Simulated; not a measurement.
# Fe2Cr2O6, PBE: a self-consistent calculation at fixed positions

Program: an electronic-structure code (development build), plane waves with its own PAW datasets. The cell is a known structure type with other elements put in, at an estimated volume. It was generated, and needn't be a real material.

## Input

Lengths are in Å, energies in eV and positions fractional. Keys for the starting density, mixing and convergence are left out.

```yaml
crystal:
  lattice:
    - [2.17106553, -1.6006505, -3.98880475]
    - [0.0, 2.69733075, -3.98880475]
    - [3.16874842, 1.6006505, 3.98880475]
  symmetry: { detect: false, time_reversal: true }
  atoms:
    - { symbol: Fe, position: [0.342, 0.342, 0.026], spin: 4.0 }
    - { symbol: Fe, position: [0.658, 0.658, 0.974], spin: 4.0 }
    - { symbol: Cr, position: [0.156, 0.156, 0.468], spin: 3.0 }
    - { symbol: Cr, position: [0.844, 0.844, 0.532], spin: 3.0 }
    - { symbol: O, position: [0.54, 0.97, 0.77] }
    - { symbol: O, position: [0.26, 0.54, 0.77] }
    - { symbol: O, position: [0.97, 0.26, 0.77] }
    - { symbol: O, position: [0.46, 0.03, 0.23] }
    - { symbol: O, position: [0.74, 0.46, 0.23] }
    - { symbol: O, position: [0.03, 0.74, 0.23] }
kpoints:
  mp_grid: { grid: [5, 5, 4], shift: [0.5, 0.5, 0.0] }
magnetization:
  spin_polarized: true
  magnetic_field: -27.62
scf:
  occupations: { method: gaussian, width: 0.0255 }
  lower_state_search: standard
hamiltonian:
  pseudopotentials: { kind: paw }
  xc: pbe
basis:
  ecutwfc: 420
```

## Result

- Free energy: -19120.3701 eV per cell, -1912.0370 eV per atom (its zero depends on the PAW datasets)
- Energy extrapolated to zero smearing: -19120.3700 eV per cell
- Valence electrons: 96
- k-points at the start of the run: 51
- Spin: collinear
- Total spin moment of the cell: about -2.0 μB

Electrons near each atom are the smooth valence density's integral over a sphere (radii in Å: Fe 1.40, Cr 1.40, O 0.95). The spheres may overlap, only waves up to 11 Å⁻¹ are summed, and the values aren't ionic charges. The spin moments are the program's own, from other spheres that don't overlap.

| Atom | Electrons | Spin moment, μB |
|---|---|---|
| Fe 1 | 17.54 | -0.81 |
| Fe 2 | 17.53 | -0.92 |
| Cr 3 | 14.18 | -2.15 |
| Cr 4 | 14.18 | 2.21 |
| O 5 | 5.80 | -0.01 |
| O 6 | 5.80 | -0.02 |
| O 7 | 5.80 | -0.02 |
| O 8 | 5.80 | -0.01 |
| O 9 | 5.80 | -0.01 |
| O 10 | 5.80 | -0.01 |

Long-wave Fourier components of the smooth valence density, as the integral over the cell of the density times exp(-iG·r), in electrons:

| h k l | d, Å | Re | Im |
|---|---|---|---|
| 0 0 1 | 4.559 | 8.30 | 0.00 |
| 1 0 0 | 3.989 | -2.53 | -0.01 |
| 1 1 -1 | 3.989 | -2.53 | 0.01 |
| 0 1 0 | 3.989 | -2.53 | -0.01 |
| 1 0 -1 | 3.560 | -23.2 | -0.01 |
| 1 1 0 | 3.560 | -23.2 | 0.01 |
| 0 1 -1 | 3.560 | -23.2 | -0.01 |
| 1 0 1 | 2.644 | -21.8 | 0.00 |
| 1 1 -2 | 2.644 | -21.8 | 0.00 |
| 0 1 1 | 2.644 | -21.8 | 0.00 |
| 2 1 -1 | 2.408 | 25.4 | 0.00 |
| 1 -1 0 | 2.408 | 25.4 | 0.00 |
| 1 2 -1 | 2.408 | 25.4 | 0.00 |
| 1 0 -2 | 2.287 | -2.49 | 0.00 |

This state isn't known to be the ground state.
